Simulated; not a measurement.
# Ba2FeBrO2, a composed functional +U: a self-consistent calculation at fixed positions

Program: an electronic-structure code (development build), plane waves with its own PAW datasets. The cell is a known structure type with other elements put in, at an estimated volume. It was generated, and needn't be a real material.

## Input

Lengths are in Å, energies in eV and positions fractional. Keys for the starting density, mixing and convergence are left out.

```yaml
crystal:
  lattice:
    - [4.20801664, 0.0, 0.0]
    - [-2.10400832, 3.64425416, 0.0]
    - [-2.10400832, 1.21475106, 9.63849022]
  atoms:
    - { symbol: Ba, position: [0.7475, 0.2525, 0.2425] }
    - { symbol: Ba, position: [0.2525, 0.7475, 0.7575] }
    - { symbol: Fe, position: [0.5, 0.5, 0.5] }
    - { symbol: Br, position: [0.0, 0.0, 0.0] }
    - { symbol: O, position: [0.439, 0.561, 0.317] }
    - { symbol: O, position: [0.561, 0.439, 0.683] }
kpoints:
  mp_grid: { grid: [5, 5, 2], shift: [0.5, 0.5, 0.5] }
magnetization:
  spin_polarized: false
scf:
  occupations: { method: fermi_dirac }
  lower_state_search: "off"
hamiltonian:
  pseudopotentials: { kind: paw }
  xc:
    exchange: { pbe: { weight: 1.0, kappa: 0.767, mu: 0.1857 } }
    correlation: { pbe: { weight: 1.0, beta: 0.048 } }
  hubbard:
    projectors: all-electron-ortho-atomic
    sites: [{ species: Fe, l: d, u_eff: 3.32 }]
basis:
  ecutwfc: 420
```

## Result

- Free energy: -20226.6498 eV per cell, -3371.1083 eV per atom (its zero depends on the PAW datasets)
- Energy extrapolated to zero smearing: -20226.5817 eV per cell
- Valence electrons: 55
- k-points at the start of the run: 15
- Spin: not polarised

Electrons near each atom are the smooth valence density's integral over a sphere (radii in Å: Ba 1.40, Fe 1.40, Br 1.40, O 0.95). The spheres may overlap, only waves up to 11 Å⁻¹ are summed, and the values aren't ionic charges.

| Atom | Electrons |
|---|---|
| Ba 1 | 7.42 |
| Ba 2 | 7.42 |
| Fe 3 | 16.38 |
| Br 4 | 6.13 |
| O 5 | 5.70 |
| O 6 | 5.70 |

Eigenvalues of the Hubbard occupation matrices (for one spin):

- Fe 3 3d: 0.14 0.58 0.71 0.97 0.97

Long-wave Fourier components of the smooth valence density, as its integral over the cell times exp(-iG·r), in electrons:

| h k l | d, Å | Re | Im |
|---|---|---|---|
| 0 0 1 | 9.639 | -13.0 | 0.00 |
| 0 0 2 | 4.819 | -0.83 | 0.00 |
| 1 0 0 | 3.616 | -18.1 | 0.00 |
| 1 -1 -1 | 3.616 | -18.2 | 0.00 |
| 0 1 0 | 3.616 | -18.1 | 0.00 |
| 1 0 -1 | 3.534 | 14.2 | 0.00 |
| 1 -1 0 | 3.534 | 14.3 | 0.00 |
| 0 1 1 | 3.534 | 14.2 | 0.00 |
| 1 0 1 | 3.254 | 23.5 | 0.00 |
| 1 -1 -2 | 3.254 | 23.5 | 0.00 |
| 0 1 -1 | 3.254 | 23.5 | 0.00 |
| 0 0 3 | 3.213 | -0.92 | 0.00 |
| 0 1 2 | 3.083 | -5.85 | 0.00 |
| 1 0 -2 | 3.083 | -5.85 | 0.00 |

This state isn't known to be the ground state.
